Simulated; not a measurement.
# IBa2H2, PBE: a self-consistent calculation at fixed positions

Program: an electronic-structure code (development build), plane waves with its own PAW datasets. The cell is a crystal's, with a point defect. It was generated, and needn't be a real material.

## Input

Lengths are in Å, energies in eV and positions fractional. Keys for the starting density, mixing and convergence are left out.

```yaml
crystal:
  lattice:
    - [4.869606, 0.021199, 0.049017]
    - [0.021199, 4.919697, -0.036054]
    - [0.080572, -0.059265, 7.822829]
  atoms:
    - { symbol: I, position: [0.2149, 0.305908, 0.680295] }
    - { symbol: Ba, position: [0.258434, 0.259795, 0.159297] }
    - { symbol: Ba, position: [0.766416, 0.736742, 0.836679] }
    - { symbol: H, position: [0.736692, 0.279233, 0.992943] }
    - { symbol: H, position: [0.196741, 0.715905, 0.042395] }
kpoints:
  mp_grid: { grid: [4, 4, 3], shift: [0.0, 0.5, 0.0] }
magnetization:
  spin_polarized: false
scf:
  occupations: { method: gaussian, width: 0.0482 }
  lower_state_search: "off"
hamiltonian:
  pseudopotentials: { kind: paw }
  xc: pbe
basis:
  ecutwfc: 420
```

## Result

- Free energy: -19447.4661 eV per cell, -3889.4932 eV per atom (its zero depends on the PAW datasets)
- Energy extrapolated to zero smearing: -19447.4639 eV per cell
- Valence electrons: 39
- k-points at the start of the run: 24
- Spin: not polarised

Electrons near each atom are the smooth valence density's integral over a sphere (radii in Å: I 1.40, Ba 1.40, H 0.66). The spheres may overlap, only waves up to 11 Å⁻¹ are summed, and the values aren't ionic charges.

| Atom | Electrons |
|---|---|
| I 1 | 15.13 |
| Ba 2 | 7.33 |
| Ba 3 | 7.34 |
| H 4 | 0.62 |
| H 5 | 0.63 |

Long-wave Fourier components of the smooth valence density, as its integral over the cell times exp(-iG·r), in electrons:

| h k l | d, Å | Re | Im |
|---|---|---|---|
| 0 0 1 | 7.821 | 4.11 | 14.0 |
| 0 1 0 | 4.919 | -6.08 | -12.9 |
| 1 0 0 | 4.869 | 3.58 | -13.3 |
| 0 1 -1 | 4.192 | -1.03 | 9.02 |
| 1 0 1 | 4.172 | 1.11 | 8.39 |
| 0 1 1 | 4.136 | 3.20 | 0.84 |
| 1 0 -1 | 4.096 | -2.82 | 2.04 |
| 0 0 2 | 3.910 | -10.5 | -10.0 |
| 1 1 0 | 3.476 | -18.3 | 2.45 |
| 1 -1 0 | 3.445 | 16.2 | 5.01 |
| 1 -1 1 | 3.182 | -6.09 | 5.12 |
| 1 1 1 | 3.181 | 1.18 | -9.70 |
| 1 1 -1 | 3.172 | 2.89 | 9.75 |
| 1 -1 -1 | 3.124 | 3.07 | -11.2 |

This state isn't known to be the ground state.
